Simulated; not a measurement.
# Ga2As2, r2SCANh: a self-consistent calculation at fixed positions

Program: an electronic-structure code (development build), plane waves with its own PAW datasets. The cell is strained, with displaced atoms. It was generated, and needn't be a real material.

## Input

Lengths are in Å, energies in eV and positions fractional. Keys for the starting density, mixing and convergence are left out.

```yaml
crystal:
  lattice:
    - [-2.687068, 5.678574, 2.822163]
    - [2.716769, 0.045261, 2.761341]
    - [2.732974, 2.847712, 0.029056]
  atoms:
    - { symbol: Ga, position: [0.013667, 0.978019, 0.909403] }
    - { symbol: Ga, position: [0.490498, 0.441288, 0.052812] }
    - { symbol: As, position: [0.108746, 0.369121, 0.27525] }
    - { symbol: As, position: [0.635248, 0.801486, 0.219523] }
kpoints:
  mp_grid: { grid: [2, 3, 4], shift: [0, 0, 0] }
magnetization:
  spin_polarized: false
scf:
  occupations: { method: cold, width: 0.033 }
hamiltonian:
  pseudopotentials: { kind: paw }
  xc: r2scanh
basis:
  ecutwfc: 500
```

## Result

The hybrid ran on the mesh above. Its free energy and density were then corrected to a 3×5×6 mesh, by adding the change that an r2SCAN run showed between the two meshes.

- Free energy: -17308.0643 eV per cell, -4327.0161 eV per atom (its zero depends on the PAW datasets)
- Valence electrons: 56
- k-points at the start of the run: 14
- Spin: not polarised

Electrons near each atom are the smooth valence density's integral over a sphere (radii in Å: Ga 1.40, As 1.40). The spheres may overlap, only waves up to 11 Å⁻¹ are summed, and the values aren't ionic charges.

| Atom | Electrons |
|---|---|
| Ga 1 | 12.55 |
| Ga 2 | 12.25 |
| As 3 | 14.59 |
| As 4 | 14.38 |

Long-wave Fourier components of the smooth valence density, as its integral over the cell times exp(-iG·r), in electrons:

| h k l | d, Å | Re | Im |
|---|---|---|---|
| 1 0 0 | 6.417 | 1.49 | -0.05 |
| 1 0 1 | 3.385 | -2.27 | 8.37 |
| 0 1 0 | 3.310 | -3.36 | 0.17 |
| 0 1 1 | 3.309 | 1.79 | 12.8 |
| 1 1 1 | 3.231 | 11.3 | 25.8 |
| 2 0 0 | 3.208 | 19.4 | -21.3 |
| 0 0 1 | 3.188 | 17.1 | -18.8 |
| 1 -1 0 | 3.163 | 22.6 | 14.6 |
| 2 0 1 | 2.832 | -2.73 | 0.51 |
| 1 1 0 | 2.762 | -1.72 | -0.96 |
| 1 -1 -1 | 2.717 | -1.68 | -1.83 |
| 2 1 1 | 2.592 | 2.50 | 1.13 |
| 2 -1 0 | 2.522 | -3.63 | 5.08 |
| 1 0 -1 | 2.515 | -4.25 | -4.90 |

This state isn't known to be the ground state.
